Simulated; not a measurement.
# Al2B2O6Hg, r2SCAN: a self-consistent calculation at fixed positions

Program: an electronic-structure code (development build), plane waves with its own PAW datasets. The cell is a crystal's, with a point defect. It was generated, and needn't be a real material.

## Input

Lengths are in Å, energies in eV and positions fractional. Keys for the starting density, mixing and convergence are left out.

```yaml
crystal:
  lattice:
    - [4.965339, -0.013909, 0.017301]
    - [-2.494715, 4.28677, -0.006992]
    - [-2.468927, 1.435525, 5.068123]
  atoms:
    - { symbol: Al, position: [0.983048, 0.001329, 0.998545] }
    - { symbol: Al, position: [0.529223, 0.526431, 0.478869] }
    - { symbol: B, position: [0.247137, 0.723087, 0.751737] }
    - { symbol: B, position: [0.764538, 0.263247, 0.23129] }
    - { symbol: O, position: [0.953088, 0.751016, 0.739485] }
    - { symbol: O, position: [0.260513, 0.454234, 0.729311] }
    - { symbol: O, position: [0.589824, 0.072885, 0.720538] }
    - { symbol: O, position: [0.065157, 0.263536, 0.269394] }
    - { symbol: O, position: [0.744873, 0.549115, 0.253633] }
    - { symbol: O, position: [0.408207, 0.874217, 0.263209] }
    - { symbol: Hg, position: [0.008118, 0.891551, 0.412504] }
kpoints:
  mp_grid: { grid: [4, 5, 4], shift: [0.5, 0.5, 0.0] }
magnetization:
  spin_polarized: false
scf:
  occupations: { method: fermi_dirac, width: 0.054 }
  lower_state_search: "off"
hamiltonian:
  pseudopotentials: { kind: paw }
  xc: r2scan
basis:
  ecutwfc: 500
```

## Result

- Free energy: -18618.8819 eV per cell, -1692.6256 eV per atom (its zero depends on the PAW datasets)
- Energy extrapolated to zero smearing: -18618.8739 eV per cell
- Valence electrons: 68
- k-points at the start of the run: 40
- Spin: not polarised

Electrons near each atom are the smooth valence density's integral over a sphere (radii in Å: Al 1.40, B 1.15, O 0.95, Hg 1.40). The spheres may overlap, only waves up to 11 Å⁻¹ are summed, and the values aren't ionic charges.

| Atom | Electrons |
|---|---|
| Al 1 | 2.52 |
| Al 2 | 3.06 |
| B 3 | 4.25 |
| B 4 | 3.70 |
| O 5 | 5.99 |
| O 6 | 5.81 |
| O 7 | 5.69 |
| O 8 | 6.42 |
| O 9 | 5.97 |
| O 10 | 5.71 |
| Hg 11 | 21.40 |

Long-wave Fourier components of the smooth valence density, as its integral over the cell times exp(-iG·r), in electrons:

| h k l | d, Å | Re | Im |
|---|---|---|---|
| 0 0 1 | 5.076 | -17.1 | -8.86 |
| 1 -1 -1 | 4.137 | -4.02 | 14.0 |
| 1 0 0 | 4.131 | 15.8 | -1.07 |
| 0 1 0 | 4.119 | 9.41 | 11.4 |
| 1 -1 0 | 3.757 | 5.80 | -7.93 |
| 0 1 1 | 3.732 | -7.67 | -12.3 |
| 1 0 -1 | 3.724 | -14.2 | 8.66 |
| 1 0 1 | 2.855 | -6.55 | -5.13 |
| 1 -1 -2 | 2.844 | 2.39 | -13.9 |
| 0 1 -1 | 2.843 | -8.43 | -2.58 |
| 0 0 2 | 2.538 | -19.8 | 7.96 |
| 1 -1 1 | 2.493 | -9.26 | 0.91 |
| 2 -1 -1 | 2.483 | -15.4 | 11.4 |
| 0 1 2 | 2.482 | -0.54 | 8.62 |

This state isn't known to be the ground state.
